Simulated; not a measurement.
# Mg2Sm2O6B2, PBE: a self-consistent calculation at fixed positions

Program: an electronic-structure code (development build), plane waves with its own PAW datasets. The cell is disordered. It was generated, and needn't be a real material.

## Input

Lengths are in Å, energies in eV and positions fractional. Keys for the starting density, mixing and convergence are left out.

```yaml
crystal:
  lattice:
    - [4.913884, 0.679257, 0.506303]
    - [-0.310172, 5.220713, -0.54727]
    - [-0.482841, 0.110607, 5.579127]
  atoms:
    - { symbol: Mg, position: [0.871324, 0.239142, 0.62808] }
    - { symbol: Mg, position: [0.302953, 0.658571, 0.877697] }
    - { symbol: Sm, position: [0.159084, 0.187142, 0.089273] }
    - { symbol: Sm, position: [0.487318, 0.650605, 0.375089] }
    - { symbol: O, position: [0.940451, 0.6229, 0.563086] }
    - { symbol: O, position: [0.955104, 0.880598, 0.776805] }
    - { symbol: O, position: [0.679342, 0.147448, 0.952975] }
    - { symbol: O, position: [0.622432, 0.914582, 0.740637] }
    - { symbol: O, position: [0.765452, 0.911966, 0.126036] }
    - { symbol: O, position: [0.67546, 0.20558, 0.251879] }
    - { symbol: B, position: [0.967907, 0.8817, 0.383473] }
    - { symbol: B, position: [0.777733, 0.640859, 0.910798] }
kpoints:
  mp_grid: { grid: [4, 4, 3], shift: [0.0, 0.0, 0.5] }
magnetization:
  spin_polarized: false
scf:
  occupations: { method: fermi_dirac }
  lower_state_search: "off"
hamiltonian:
  pseudopotentials: { kind: paw }
  xc: pbe
basis:
  ecutwfc: 420
```

## Result

- Free energy: -24026.3515 eV per cell, -2002.1960 eV per atom (its zero depends on the PAW datasets)
- Energy extrapolated to zero smearing: -24025.6191 eV per cell
- Valence electrons: 94
- k-points at the start of the run: 26
- Spin: not polarised

Electrons near each atom are the smooth valence density's integral over a sphere (radii in Å: Mg 1.40, Sm 1.40, O 0.95, B 1.15). The spheres may overlap, only waves up to 11 Å⁻¹ are summed, and the values aren't ionic charges.

| Atom | Electrons |
|---|---|
| Mg 1 | 9.36 |
| Mg 2 | 9.27 |
| Sm 3 | 13.81 |
| Sm 4 | 13.82 |
| O 5 | 5.63 |
| O 6 | 5.72 |
| O 7 | 5.62 |
| O 8 | 5.63 |
| O 9 | 5.70 |
| O 10 | 5.62 |
| B 11 | 2.70 |
| B 12 | 2.67 |

Long-wave Fourier components of the smooth valence density, as its integral over the cell times exp(-iG·r), in electrons:

| h k l | d, Å | Re | Im |
|---|---|---|---|
| 0 0 1 | 5.582 | 6.83 | 1.16 |
| 0 1 0 | 5.230 | 7.62 | 4.06 |
| 1 0 0 | 4.974 | 2.17 | 11.3 |
| 0 1 -1 | 3.979 | 18.8 | -10.0 |
| 1 0 1 | 3.759 | -3.06 | 0.60 |
| 1 1 0 | 3.734 | 11.1 | -0.11 |
| 0 1 1 | 3.672 | 4.58 | -7.18 |
| 1 0 -1 | 3.670 | 4.31 | -18.4 |
| 1 -1 0 | 3.487 | 2.02 | 21.3 |
| 1 1 -1 | 3.161 | 2.49 | 5.97 |
| 1 -1 1 | 3.056 | 3.61 | -9.18 |
| 1 1 1 | 3.049 | -9.78 | 8.44 |
| 1 -1 -1 | 2.868 | 5.22 | 13.4 |
| 0 0 2 | 2.791 | -1.74 | -0.68 |

This state isn't known to be the ground state.
